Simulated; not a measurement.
# BaAlGeH, r2SCAN: a self-consistent calculation at fixed positions

Program: an electronic-structure code (development build), plane waves with its own PAW datasets. The cell matches entry 4302558 of the Crystallography Open Database, at 1.011 times its volume per atom.

## Input

Lengths are in Å, energies in eV and positions fractional. Keys for the starting density, mixing and convergence are left out.

```yaml
crystal:
  lattice:
    - [2.180037, 3.775933, 0.0]
    - [-2.180037, 3.775933, 0.0]
    - [0.0, 0.0, 5.234349]
  atoms:
    - { symbol: Ba, position: [0.0, 0.0, 0.0] }
    - { symbol: Al, position: [0.66667, 0.66666, 0.5395] }
    - { symbol: Ge, position: [0.33333, 0.33334, 0.4551] }
    - { symbol: H, position: [0.66667, 0.66666, 0.8703] }
kpoints:
  mp_grid: { grid: [5, 5, 4], shift: [0.0, 0.0, 0.5] }
magnetization:
  spin_polarized: false
scf:
  occupations: { method: fermi_dirac }
  lower_state_search: "off"
hamiltonian:
  pseudopotentials: { kind: paw }
  xc: r2scan
basis:
  ecutwfc: 500
```

## Result

- Free energy: -10826.2628 eV per cell, -2706.5657 eV per atom (its zero depends on the PAW datasets)
- Energy extrapolated to zero smearing: -10826.2625 eV per cell
- Valence electrons: 28
- k-points at the start of the run: 14
- Spin: not polarised

Electrons near each atom are the smooth valence density's integral over a sphere (radii in Å: Ba 1.40, Al 1.40, Ge 1.40, H 0.66). The spheres may overlap, only waves up to 11 Å⁻¹ are summed, and the values aren't ionic charges.

| Atom | Electrons |
|---|---|
| Ba 1 | 7.37 |
| Al 2 | 2.16 |
| Ge 3 | 13.07 |
| H 4 | 0.70 |

Long-wave Fourier components of the smooth valence density, as its integral over the cell times exp(-iG·r), in electrons:

| h k l | d, Å | Re | Im |
|---|---|---|---|
| 0 0 1 | 5.234 | -6.16 | -2.32 |
| 0 1 0 | 3.776 | -1.62 | -7.94 |
| 1 0 0 | 3.776 | -1.62 | -7.94 |
| 1 1 0 | 3.776 | -1.62 | 7.94 |
| 0 1 1 | 3.062 | 5.25 | 9.23 |
| 0 1 -1 | 3.062 | 11.3 | 7.19 |
| 1 0 1 | 3.062 | 5.25 | 9.23 |
| 1 0 -1 | 3.062 | 11.3 | 7.19 |
| 1 1 1 | 3.062 | 11.3 | -7.19 |
| 1 1 -1 | 3.062 | 5.25 | -9.23 |
| 0 0 2 | 2.617 | 10.1 | 5.35 |
| 1 -1 0 | 2.180 | 9.65 | 0.00 |
| 1 2 0 | 2.180 | 9.65 | 0.00 |
| 2 1 0 | 2.180 | 9.65 | 0.00 |

This state isn't known to be the ground state.
